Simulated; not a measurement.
# S2KRh2, r2SCAN +U with spin-orbit coupling: a self-consistent calculation at fixed positions

Program: an electronic-structure code (development build), plane waves with its own PAW datasets. The cell is a known structure type with other elements put in, then strained and with its atoms displaced. It was generated, and needn't be a real material.

## Input

Lengths are in Å, energies in eV and positions fractional. Keys for the starting density, mixing and convergence are left out.

```yaml
crystal:
  lattice:
    - [-0.068481, 3.896979, 0.02829]
    - [3.905182, -0.068481, -0.019103]
    - [1.950674, 1.866381, -6.446767]
  atoms:
    - { symbol: S, position: [0.363366, 0.349428, 0.280314] }
    - { symbol: S, position: [0.622472, 0.628397, 0.699666] }
    - { symbol: K, position: [0.980873, 0.968831, 0.004036] }
    - { symbol: Rh, position: [0.76332, 0.285179, 0.494922], spin: 1, spin_axis: [-0.01757, 0.99982, 0.00726] }
    - { symbol: Rh, position: [0.265611, 0.746213, 0.476723], spin: 1, spin_axis: [-0.01757, 0.99982, 0.00726] }
kpoints:
  mp_grid: { grid: [5, 5, 3], shift: [0.5, 0.0, 0.0] }
magnetization:
  noncollinear: true
  spin_orbit: true
scf:
  occupations: { method: fermi_dirac }
hamiltonian:
  pseudopotentials: { kind: paw_fr }
  xc: r2scan
  hubbard:
    sites: [{ species: Rh, l: d, u_eff: 1.14 }]
    projectors: all-electron-ortho-atomic
basis:
  ecutwfc: 500
```

## Result

- Free energy: -16171.1300 eV per cell, -3234.2260 eV per atom (its zero depends on the PAW datasets)
- Energy extrapolated to zero smearing: -16171.0691 eV per cell
- Valence electrons: 55
- k-points at the start of the run: 75
- Spin: spinor wavefunctions
- Total spin moment of the cell: about (0.0, 0.8, 0.0) μB

Electrons near each atom are the smooth valence density's integral over a sphere (radii in Å: S 1.32, K 1.40, Rh 1.40). The spheres may overlap, only waves up to 11 Å⁻¹ are summed, and the values aren't ionic charges. The spin moments are the program's own, under a smooth weight round each atom that overlaps its neighbours', so an atom can show some of a neighbour's spin and they needn't add up to the total.

| Atom | Electrons | Spin moment (x, y, z), μB |
|---|---|---|
| S 1 | 5.59 | 0.00, 0.06, 0.00 |
| S 2 | 5.58 | 0.00, 0.07, 0.00 |
| K 3 | 7.84 | 0.00, 0.00, 0.00 |
| Rh 4 | 16.57 | -0.01, 0.29, 0.00 |
| Rh 5 | 16.57 | -0.01, 0.30, 0.00 |

Eigenvalues of the Hubbard occupation matrices (spin and orbital together):

- Rh 4 4d: 0.70 0.76 0.78 0.81 0.83 0.86 0.87 0.89 0.91 0.94
- Rh 5 4d: 0.70 0.78 0.79 0.81 0.82 0.84 0.87 0.89 0.91 0.94

Long-wave Fourier components of the smooth valence density, as its integral over the cell times exp(-iG·r), in electrons:

| h k l | d, Å | Re | Im |
|---|---|---|---|
| 0 0 1 | 6.451 | -25.2 | -3.06 |
| 0 1 1 | 3.746 | 6.29 | 0.43 |
| 1 0 0 | 3.744 | 0.89 | 0.54 |
| 0 1 0 | 3.726 | -1.73 | 1.17 |
| 1 0 1 | 3.714 | 0.96 | 0.17 |
| 0 0 2 | 3.225 | 22.3 | 3.07 |
| 1 0 -1 | 2.908 | 10.4 | 0.37 |
| 0 1 2 | 2.904 | 4.27 | 1.17 |
| 0 1 -1 | 2.877 | 10.3 | 0.82 |
| 1 0 2 | 2.866 | 11.4 | 1.28 |
| 1 -1 0 | 2.807 | -10.8 | -0.64 |
| 1 1 1 | 2.710 | -10.6 | 4.03 |
| 1 -1 -1 | 2.590 | 22.0 | -1.65 |
| 1 -1 1 | 2.558 | 21.5 | 1.32 |

This state isn't known to be the ground state.
